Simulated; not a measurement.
# GdRh5, PBE: a self-consistent calculation at fixed positions

Program: an electronic-structure code (development build), plane waves with its own PAW datasets. The cell matches entry 1523670 of the Crystallography Open Database, at 1.036 times its volume per atom.

## Input

Lengths are in Å, energies in eV and positions fractional. Keys for the starting density, mixing and convergence are left out.

```yaml
crystal:
  lattice:
    - [5.230012, 0.0, 0.0]
    - [-2.615006, 4.529324, 0.0]
    - [0.0, 0.0, 4.357669]
  atoms:
    - { symbol: Gd, position: [0.0, 0.0, 0.0] }
    - { symbol: Rh, position: [0.5, 0.0, 0.5] }
    - { symbol: Rh, position: [0.5, 0.5, 0.5] }
    - { symbol: Rh, position: [0.0, 0.5, 0.5] }
    - { symbol: Rh, position: [0.3333, 0.6667, 0.0] }
    - { symbol: Rh, position: [0.6666, 0.3333, 0.0] }
kpoints:
  mp_grid: { grid: [4, 4, 4], shift: [0.0, 0.0, 0.0] }
magnetization:
  spin_polarized: false
scf:
  occupations: { method: fermi_dirac }
  lower_state_search: "off"
hamiltonian:
  pseudopotentials: { kind: paw }
  xc: pbe
basis:
  ecutwfc: 420
```

## Result

- Free energy: -41341.2763 eV per cell, -6890.2127 eV per atom (its zero depends on the PAW datasets)
- Energy extrapolated to zero smearing: -41340.7782 eV per cell
- Valence electrons: 103
- k-points at the start of the run: 21
- Spin: not polarised

Electrons near each atom are the smooth valence density's integral over a sphere (radii in Å: Gd 1.40, Rh 1.40). The spheres may overlap, only waves up to 11 Å⁻¹ are summed, and the values aren't ionic charges.

| Atom | Electrons |
|---|---|
| Gd 1 | 15.80 |
| Rh 2 | 16.38 |
| Rh 3 | 16.38 |
| Rh 4 | 16.38 |
| Rh 5 | 16.33 |
| Rh 6 | 16.33 |

Long-wave Fourier components of the smooth valence density, as its integral over the cell times exp(-iG·r), in electrons:

| h k l | d, Å | Re | Im |
|---|---|---|---|
| 0 1 0 | 4.529 | -13.6 | 0.00 |
| 1 0 0 | 4.529 | -13.6 | 0.00 |
| 1 -1 0 | 4.529 | -13.6 | 0.00 |
| 0 0 1 | 4.358 | 0.07 | 0.00 |
| 0 1 1 | 3.140 | 10.9 | 0.00 |
| 0 1 -1 | 3.140 | 10.9 | 0.00 |
| 1 0 1 | 3.140 | 10.9 | 0.00 |
| 1 0 -1 | 3.140 | 10.9 | 0.00 |
| 1 -1 1 | 3.140 | 10.9 | 0.00 |
| 1 -1 -1 | 3.140 | 10.9 | 0.00 |
| 1 1 0 | 2.615 | 18.4 | 0.01 |
| 1 -2 0 | 2.615 | 18.4 | 0.01 |
| 2 -1 0 | 2.615 | 18.4 | 0.01 |
| 0 2 0 | 2.265 | 23.6 | 0.00 |

This state isn't known to be the ground state.
